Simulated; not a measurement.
# ScGa2, PBE: a self-consistent calculation at fixed positions

Program: an electronic-structure code (development build), plane waves with its own PAW datasets. The system is an isolated atom, molecule or cluster in a periodic box.

## Input

Lengths are in Å, energies in eV and positions fractional. Keys for the starting density, mixing and convergence are left out.

```yaml
crystal:
  lattice:
    - [13.15089, 0.0, 0.0]
    - [0.0, 13.782289, 0.0]
    - [0.0, 0.0, 16.514206]
  atoms:
    - { symbol: Sc, position: [0.498427973, 0.500778247, 0.501507678] }
    - { symbol: Ga, position: [0.443265815, 0.577041261, 0.352989411] }
    - { symbol: Ga, position: [0.556734185, 0.422958739, 0.647010589] }
kpoints:
  mp_grid: { grid: [1, 1, 1], shift: [0.0, 0.0, 0.0] }
magnetization:
  spin_polarized: false
scf:
  occupations: { method: methfessel_paxton, width: 0.0113 }
  lower_state_search: "off"
hamiltonian:
  pseudopotentials: { kind: paw }
  xc: pbe
basis:
  ecutwfc: 420
```

## Result

- Free energy: -9694.9574 eV per cell, -3231.6525 eV per atom (its zero depends on the PAW datasets)
- Energy extrapolated to zero smearing: -9694.9562 eV per cell
- Valence electrons: 37
- k-points at the start of the run: 1
- Spin: not polarised

Electrons near each atom are the smooth valence density's integral over a sphere (radii in Å: Sc 1.40, Ga 1.40). The spheres may overlap, only waves up to 11 Å⁻¹ are summed, and the values aren't ionic charges.

| Atom | Electrons |
|---|---|
| Sc 1 | 9.45 |
| Ga 2 | 11.62 |
| Ga 3 | 11.62 |

Long-wave Fourier components of the smooth valence density, as its integral over the cell times exp(-iG·r), in electrons:

| h k l | d, Å | Re | Im |
|---|---|---|---|
| 0 0 1 | 16.514 | -26.1 | 0.10 |
| 0 1 0 | 13.782 | -33.1 | 0.05 |
| 1 0 0 | 13.151 | -34.3 | -0.10 |
| 0 1 1 | 10.581 | 33.0 | -0.15 |
| 0 1 -1 | 10.581 | 14.2 | 0.05 |
| 1 0 1 | 10.287 | 17.3 | 0.00 |
| 1 0 -1 | 10.287 | 31.3 | 0.20 |
| 1 1 0 | 9.514 | 34.8 | 0.05 |
| 1 -1 0 | 9.514 | 26.7 | 0.15 |
| 0 0 2 | 8.257 | 3.12 | -0.19 |
| 1 1 1 | 8.244 | -27.0 | 0.05 |
| 1 1 -1 | 8.244 | -22.0 | -0.15 |
| 1 -1 1 | 8.244 | -5.10 | -0.04 |
| 1 -1 -1 | 8.244 | -34.3 | -0.24 |

This state isn't known to be the ground state.
